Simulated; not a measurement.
# COH4, a composed functional: a self-consistent calculation at fixed positions

Program: an electronic-structure code (development build), plane waves with its own PAW datasets. The system is an isolated atom, molecule or cluster in a periodic box.

## Input

Lengths are in Å, energies in eV and positions fractional. Keys for the starting density, mixing and convergence are left out.

```yaml
crystal:
  lattice:
    - [13.940156, 0.0, 0.0]
    - [0.0, 13.517329, 0.0]
    - [0.0, 0.0, 14.067464]
  atoms:
    - { symbol: C, position: [0.503433269, 0.508138898, 0.474570969] }
    - { symbol: O, position: [0.486701601, 0.547510114, 0.569435896] }
    - { symbol: H, position: [0.480031451, 0.560005758, 0.422787439] }
    - { symbol: H, position: [0.57335147, 0.495750571, 0.474575699] }
    - { symbol: H, position: [0.468486775, 0.439994242, 0.46903138] }
    - { symbol: H, position: [0.42664853, 0.558167438, 0.577212561] }
kpoints:
  mp_grid: { grid: [1, 1, 1], shift: [0, 0, 0] }
magnetization:
  spin_polarized: false
scf:
  occupations: { method: fermi_dirac, width: 0.0362 }
hamiltonian:
  pseudopotentials: { kind: paw }
  xc:
    exchange: pbe
    correlation: pbe
    exx: { coeff: 0.443, omega: 0.171 }
basis:
  ecutwfc: 420
```

## Result

- Free energy: -881.3574 eV per cell, -146.8929 eV per atom (its zero depends on the PAW datasets)
- Valence electrons: 14
- k-points at the start of the run: 1
- Spin: not polarised

Electrons near each atom are the smooth valence density's integral over a sphere (radii in Å: C 1.06, O 0.95, H 0.66). The spheres may overlap, only waves up to 11 Å⁻¹ are summed, and the values aren't ionic charges.

| Atom | Electrons |
|---|---|
| C 1 | 4.88 |
| O 2 | 6.09 |
| H 3 | 0.93 |
| H 4 | 1.03 |
| H 5 | 0.95 |
| H 6 | 1.41 |

Long-wave Fourier components of the smooth valence density, as its integral over the cell times exp(-iG·r), in electrons:

| h k l | d, Å | Re | Im |
|---|---|---|---|
| 0 0 1 | 14.068 | -12.8 | 1.64 |
| 1 0 0 | 13.940 | -13.5 | -0.63 |
| 0 1 0 | 13.517 | -13.2 | 2.29 |
| 1 0 1 | 9.902 | 12.7 | -1.07 |
| 1 0 -1 | 9.902 | 12.1 | 2.14 |
| 0 1 1 | 9.747 | 11.4 | -3.53 |
| 0 1 -1 | 9.747 | 12.9 | -0.50 |
| 1 1 0 | 9.704 | 13.0 | -1.67 |
| 1 -1 0 | 9.704 | 12.6 | 2.79 |
| 1 1 1 | 7.988 | -11.5 | 3.07 |
| 1 1 -1 | 7.988 | -12.4 | -0.09 |
| 1 -1 1 | 7.988 | -12.6 | -1.05 |
| 1 -1 -1 | 7.988 | -10.5 | -3.81 |
| 0 0 2 | 7.034 | 9.77 | -2.70 |

This state isn't known to be the ground state.
